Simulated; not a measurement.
# Cl2, r2SCAN: a self-consistent calculation at fixed positions

Program: an electronic-structure code (development build), plane waves with its own PAW datasets. The system is an isolated atom, molecule or cluster in a periodic box.

## Input

Lengths are in Å, energies in eV and positions fractional. Keys for the starting density, mixing and convergence are left out.

```yaml
crystal:
  lattice:
    - [8.947484, 0.0, 0.0]
    - [0.0, 12.356833, 0.0]
    - [0.0, 0.0, 8.732042]
  atoms:
    - { symbol: Cl, position: [0.628048, 0.365585, 0.207321] }
    - { symbol: Cl, position: [0.559992, 0.219629, 0.189107] }
kpoints:
  mp_grid: { grid: [1, 1, 1], shift: [0.0, 0.0, 0.0] }
magnetization:
  spin_polarized: false
scf:
  occupations: { method: fermi_dirac }
  lower_state_search: "off"
hamiltonian:
  pseudopotentials: { kind: paw }
  xc: r2scan
basis:
  ecutwfc: 500
```

## Result

- Free energy: -2166.9618 eV per cell, -1083.4809 eV per atom (its zero depends on the PAW datasets)
- Energy extrapolated to zero smearing: -2166.9618 eV per cell
- Valence electrons: 14
- k-points at the start of the run: 1
- Spin: not polarised

Electrons near each atom are the smooth valence density's integral over a sphere (radii in Å: Cl 1.28). The spheres may overlap, only waves up to 11 Å⁻¹ are summed, and the values aren't ionic charges.

| Atom | Electrons |
|---|---|
| Cl 1 | 6.35 |
| Cl 2 | 6.35 |

Long-wave Fourier components of the smooth valence density, as its integral over the cell times exp(-iG·r), in electrons:

| h k l | d, Å | Re | Im |
|---|---|---|---|
| 0 1 0 | 12.357 | -3.19 | -11.6 |
| 1 0 0 | 8.947 | -10.4 | 7.00 |
| 0 0 1 | 8.732 | 4.08 | -12.1 |
| 1 1 0 | 7.247 | 7.34 | 6.35 |
| 1 -1 0 | 7.247 | -3.79 | -11.3 |
| 0 1 1 | 7.131 | -10.7 | -0.62 |
| 0 1 -1 | 7.131 | 9.37 | -6.32 |
| 1 0 1 | 6.249 | 2.97 | 10.9 |
| 1 0 -1 | 6.249 | -9.21 | -7.07 |
| 0 2 0 | 6.178 | -6.22 | 3.69 |
| 1 1 1 | 5.577 | 7.31 | -4.31 |
| 1 1 -1 | 5.577 | -3.50 | 8.58 |
| 1 -1 1 | 5.577 | -11.0 | -0.03 |
| 1 -1 -1 | 5.577 | 8.57 | -6.49 |

This state isn't known to be the ground state.
